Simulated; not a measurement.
# Tb2Cr2O8, r2SCAN: a self-consistent calculation at fixed positions

Program: an electronic-structure code (development build), plane waves with its own PAW datasets. The cell is strained, with displaced atoms. It was generated, and needn't be a real material.

## Input

Lengths are in Å, energies in eV and positions fractional. Keys for the starting density, mixing and convergence are left out.

```yaml
crystal:
  lattice:
    - [-3.623832, 3.599711, 3.094208]
    - [3.629726, -3.615241, 3.118613]
    - [3.572711, 3.56412, -3.111899]
  atoms:
    - { symbol: Tb, position: [0.004095, 0.01382, 0.999172] }
    - { symbol: Tb, position: [0.777297, 0.283093, 0.514406] }
    - { symbol: Cr, position: [0.464507, 0.493563, 0.978492] }
    - { symbol: Cr, position: [0.232654, 0.743812, 0.485128] }
    - { symbol: O, position: [0.526003, 0.365657, 0.1801] }
    - { symbol: O, position: [0.106848, 0.414072, 0.335884] }
    - { symbol: O, position: [0.126108, 0.333103, 0.829483] }
    - { symbol: O, position: [0.109437, 0.787817, 0.69791] }
    - { symbol: O, position: [0.215896, 0.900095, 0.306144] }
    - { symbol: O, position: [0.659917, 0.493456, 0.812774] }
    - { symbol: O, position: [0.603515, 0.898218, 0.672709] }
    - { symbol: O, position: [0.667981, 0.867945, 0.185684] }
kpoints:
  mp_grid: { grid: [4, 4, 4], shift: [0.0, 0.5, 0.5] }
magnetization:
  spin_polarized: false
scf:
  occupations: { method: fermi_dirac }
  lower_state_search: standard
hamiltonian:
  pseudopotentials: { kind: paw }
  xc: r2scan
basis:
  ecutwfc: 500
```

## Result

- Free energy: -31227.2133 eV per cell, -2602.2678 eV per atom (its zero depends on the PAW datasets)
- Energy extrapolated to zero smearing: -31227.0171 eV per cell
- Valence electrons: 114
- k-points at the start of the run: 32
- Spin: not polarised

Electrons near each atom are the smooth valence density's integral over a sphere (radii in Å: Tb 1.40, Cr 1.40, O 0.95). The spheres may overlap, only waves up to 11 Å⁻¹ are summed, and the values aren't ionic charges.

| Atom | Electrons |
|---|---|
| Tb 1 | 16.82 |
| Tb 2 | 16.80 |
| Cr 3 | 16.41 |
| Cr 4 | 16.78 |
| O 5 | 5.77 |
| O 6 | 5.84 |
| O 7 | 5.90 |
| O 8 | 5.80 |
| O 9 | 5.81 |
| O 10 | 5.73 |
| O 11 | 5.68 |
| O 12 | 5.67 |

Long-wave Fourier components of the smooth valence density, as the integral over the cell of the density times exp(-iG·r), in electrons:

| h k l | d, Å | Re | Im |
|---|---|---|---|
| 1 -1 0 | 5.115 | 0.64 | 3.32 |
| 0 0 1 | 5.043 | 0.21 | 2.03 |
| 0 1 0 | 4.708 | -2.67 | -0.95 |
| 0 1 -1 | 4.705 | 2.50 | 0.33 |
| 1 0 -1 | 4.700 | 0.86 | -3.01 |
| 1 0 0 | 4.682 | 5.61 | -1.89 |
| 1 -1 -1 | 3.601 | 52.3 | 2.00 |
| 1 -1 1 | 3.582 | 51.8 | 3.75 |
| 1 1 -1 | 3.106 | -1.99 | 2.60 |
| 1 -2 0 | 2.874 | -3.67 | 5.78 |
| 1 -2 1 | 2.869 | -3.92 | -3.04 |
| 2 -1 -1 | 2.865 | -0.15 | -4.22 |
| 2 -1 0 | 2.856 | -8.74 | 2.79 |
| 1 0 -2 | 2.845 | -6.21 | -6.62 |

This state isn't known to be the ground state. Spin polarisation was switched off, and a magnetic state may lie much lower.
